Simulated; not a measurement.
# GeAs, r2SCAN: a self-consistent calculation at fixed positions

Program: an electronic-structure code (development build), plane waves with its own PAW datasets. The cell is a known structure type with other elements put in, at an estimated volume. It was generated, and needn't be a real material.

## Input

Lengths are in Å, energies in eV and positions fractional. Keys for the starting density, mixing and convergence are left out.

```yaml
crystal:
  lattice:
    - [0.0, 2.85215, 2.85215]
    - [2.85215, 0.0, 2.85215]
    - [2.85215, 2.85215, 0.0]
  atoms:
    - { symbol: Ge, position: [0.0, 0.0, 0.0] }
    - { symbol: As, position: [0.25, 0.25, 0.25] }
kpoints:
  mp_grid: { grid: [6, 6, 6], shift: [0.0, 0.0, 0.0] }
magnetization:
  spin_polarized: false
scf:
  occupations: { method: fermi_dirac }
  lower_state_search: "off"
hamiltonian:
  pseudopotentials: { kind: paw }
  xc: r2scan
basis:
  ecutwfc: 500
```

## Result

- Free energy: -9166.8679 eV per cell, -4583.4340 eV per atom (its zero depends on the PAW datasets)
- Energy extrapolated to zero smearing: -9166.8369 eV per cell
- Valence electrons: 29
- k-points at the start of the run: 16
- Spin: not polarised

Electrons near each atom are the smooth valence density's integral over a sphere (radii in Å: Ge 1.40, As 1.40). The spheres may overlap, only waves up to 11 Å⁻¹ are summed, and the values aren't ionic charges.

| Atom | Electrons |
|---|---|
| Ge 1 | 13.01 |
| As 2 | 14.21 |

Long-wave Fourier components of the smooth valence density, as the integral over the cell of the density times exp(-iG·r), in electrons:

| h k l | d, Å | Re | Im |
|---|---|---|---|
| 0 0 1 | 3.293 | 10.1 | -10.7 |
| 0 1 0 | 3.293 | 10.1 | -10.7 |
| 1 0 0 | 3.293 | 10.1 | -10.7 |
| 1 1 1 | 3.293 | 10.1 | 10.7 |
| 0 1 1 | 2.852 | -0.34 | 0.00 |
| 1 0 1 | 2.852 | -0.34 | 0.00 |
| 1 1 0 | 2.852 | -0.34 | 0.00 |
| 0 1 -1 | 2.017 | 14.6 | 0.00 |
| 1 0 -1 | 2.017 | 14.6 | 0.00 |
| 1 1 2 | 2.017 | 14.6 | 0.00 |
| 1 2 1 | 2.017 | 14.6 | 0.00 |
| 1 -1 0 | 2.017 | 14.6 | 0.00 |
| 2 1 1 | 2.017 | 14.6 | 0.00 |
| 0 1 2 | 1.720 | 6.37 | 6.00 |

This state isn't known to be the ground state.
